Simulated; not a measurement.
# Ru2F4, a composed functional: a self-consistent calculation at fixed positions

Program: an electronic-structure code (development build), plane waves with its own PAW datasets. The cell is a known structure type with other elements put in, then strained and with its atoms displaced. It was generated, and needn't be a real material.

## Input

Lengths are in Å, energies in eV and positions fractional. Keys for the starting density, mixing and convergence are left out.

```yaml
crystal:
  lattice:
    - [4.035394, 0.00274, -0.006589]
    - [0.003316, 4.886811, -0.00815]
    - [-0.004995, -0.005105, 3.050409]
  atoms:
    - { symbol: Ru, position: [0.003358, 0.002935, 0.973798], spin: 2.0 }
    - { symbol: Ru, position: [0.555167, 0.502379, 0.505295], spin: 2.0 }
    - { symbol: F, position: [0.224861, 0.31615, 0.001007], spin: 0.0 }
    - { symbol: F, position: [0.800716, 0.63374, 0.126437], spin: 0.0 }
    - { symbol: F, position: [0.683598, 0.138648, 0.547778], spin: 0.0 }
    - { symbol: F, position: [0.283133, 0.770644, 0.53261], spin: 0.0 }
kpoints:
  mp_grid: { grid: [5, 4, 6], shift: [0, 0, 0] }
magnetization:
  spin_polarized: true
scf:
  occupations: { method: fermi_dirac, width: 0.0104 }
hamiltonian:
  pseudopotentials: { kind: paw }
  xc: { exchange: pbe, correlation: pbe, exx: { coeff: 0.149 } }
basis:
  ecutwfc: 420
```

## Result

- Free energy: -14980.9541 eV per cell, -2496.8257 eV per atom (its zero depends on the PAW datasets)
- Energy extrapolated to zero smearing: -14980.9541 eV per cell
- Valence electrons: 60
- k-points at the start of the run: 62
- Spin: collinear
- Total spin moment of the cell: about 2.0 μB

Electrons near each atom are the smooth valence density's integral over a sphere (radii in Å: Ru 1.40, F 0.96). The spheres may overlap, only waves up to 11 Å⁻¹ are summed, and the values aren't ionic charges. The spin moments are the program's own, from other spheres that don't overlap.

| Atom | Electrons | Spin moment, μB |
|---|---|---|
| Ru 1 | 15.73 | 0.04 |
| Ru 2 | 16.98 | 0.88 |
| F 3 | 6.91 | 0.04 |
| F 4 | 7.06 | 0.12 |
| F 5 | 6.88 | 0.03 |
| F 6 | 6.96 | 0.06 |

Long-wave Fourier components of the smooth valence density, as its integral over the cell times exp(-iG·r), in electrons:

| h k l | d, Å | Re | Im |
|---|---|---|---|
| 0 1 0 | 4.887 | -1.91 | 0.30 |
| 1 0 0 | 4.035 | -0.14 | 3.13 |
| 1 1 0 | 3.114 | 16.4 | -1.55 |
| 1 -1 0 | 3.110 | 16.1 | -3.11 |
| 0 0 1 | 3.050 | -1.32 | 0.77 |
| 0 1 -1 | 2.591 | 5.86 | -8.06 |
| 0 1 1 | 2.584 | 11.2 | 1.11 |
| 0 2 0 | 2.443 | 6.64 | -5.23 |
| 1 0 -1 | 2.437 | 16.9 | -3.17 |
| 1 0 1 | 2.430 | 22.2 | -4.68 |
| 1 1 -1 | 2.184 | -10.7 | -5.90 |
| 1 -1 -1 | 2.178 | 16.6 | 2.84 |
| 1 -1 1 | 2.177 | 10.6 | -1.99 |
| 1 1 1 | 2.174 | -14.1 | 5.17 |

This state isn't known to be the ground state.
